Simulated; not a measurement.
# CsBe, a composed functional: a self-consistent calculation at fixed positions

Program: an electronic-structure code (development build), plane waves with its own PAW datasets. The cell is a known structure type with other elements put in, then strained and with its atoms displaced. It was generated, and needn't be a real material.

## Input

Lengths are in Å, energies in eV and positions fractional. Keys for the starting density, mixing and convergence are left out.

```yaml
crystal:
  lattice:
    - [0.092803, 3.234978, 3.134884]
    - [3.125733, 0.117238, 3.110449]
    - [3.126188, 3.210999, 0.116782]
  atoms:
    - { symbol: Cs, position: [0.011932, 0.940263, 0.971657] }
    - { symbol: Be, position: [0.471625, 0.447581, 0.512902] }
kpoints:
  mp_grid: { grid: [5, 5, 5], shift: [0.0, 0.5, 0.0] }
magnetization:
  spin_polarized: false
scf:
  occupations: { method: fermi_dirac }
  lower_state_search: "off"
hamiltonian:
  pseudopotentials: { kind: paw }
  xc: { exchange: rpw86, correlation: pbe }
basis:
  ecutwfc: 420
```

## Result

- Free energy: -5816.8072 eV per cell, -2908.4036 eV per atom (its zero depends on the PAW datasets)
- Energy extrapolated to zero smearing: -5816.7837 eV per cell
- Valence electrons: 11
- k-points at the start of the run: 63
- Spin: not polarised

Electrons near each atom are the smooth valence density's integral over a sphere (radii in Å: Cs 1.40, Be 1.31). The spheres may overlap, only waves up to 11 Å⁻¹ are summed, and the values aren't ionic charges.

| Atom | Electrons |
|---|---|
| Cs 1 | 6.71 |
| Be 2 | 1.44 |

Long-wave Fourier components of the smooth valence density, as its integral over the cell times exp(-iG·r), in electrons:

| h k l | d, Å | Re | Im |
|---|---|---|---|
| 1 1 1 | 3.707 | 2.92 | 1.56 |
| 1 0 0 | 3.562 | 3.18 | -0.42 |
| 0 1 0 | 3.528 | 2.89 | 1.17 |
| 0 0 1 | 3.525 | 3.08 | 0.74 |
| 1 0 1 | 3.161 | 3.85 | 0.40 |
| 0 1 1 | 3.078 | 3.21 | 1.79 |
| 1 1 0 | 3.061 | 3.45 | 1.18 |
| 2 1 1 | 2.250 | 1.21 | 0.54 |
| 1 1 2 | 2.237 | 1.04 | 0.76 |
| 1 2 1 | 2.203 | 0.79 | 0.90 |
| 1 -1 0 | 2.174 | 1.01 | -0.46 |
| 0 1 -1 | 2.151 | 1.02 | 0.22 |
| 1 0 -1 | 2.139 | 0.97 | -0.22 |
| 2 1 2 | 1.941 | 0.41 | 0.27 |

This state isn't known to be the ground state.
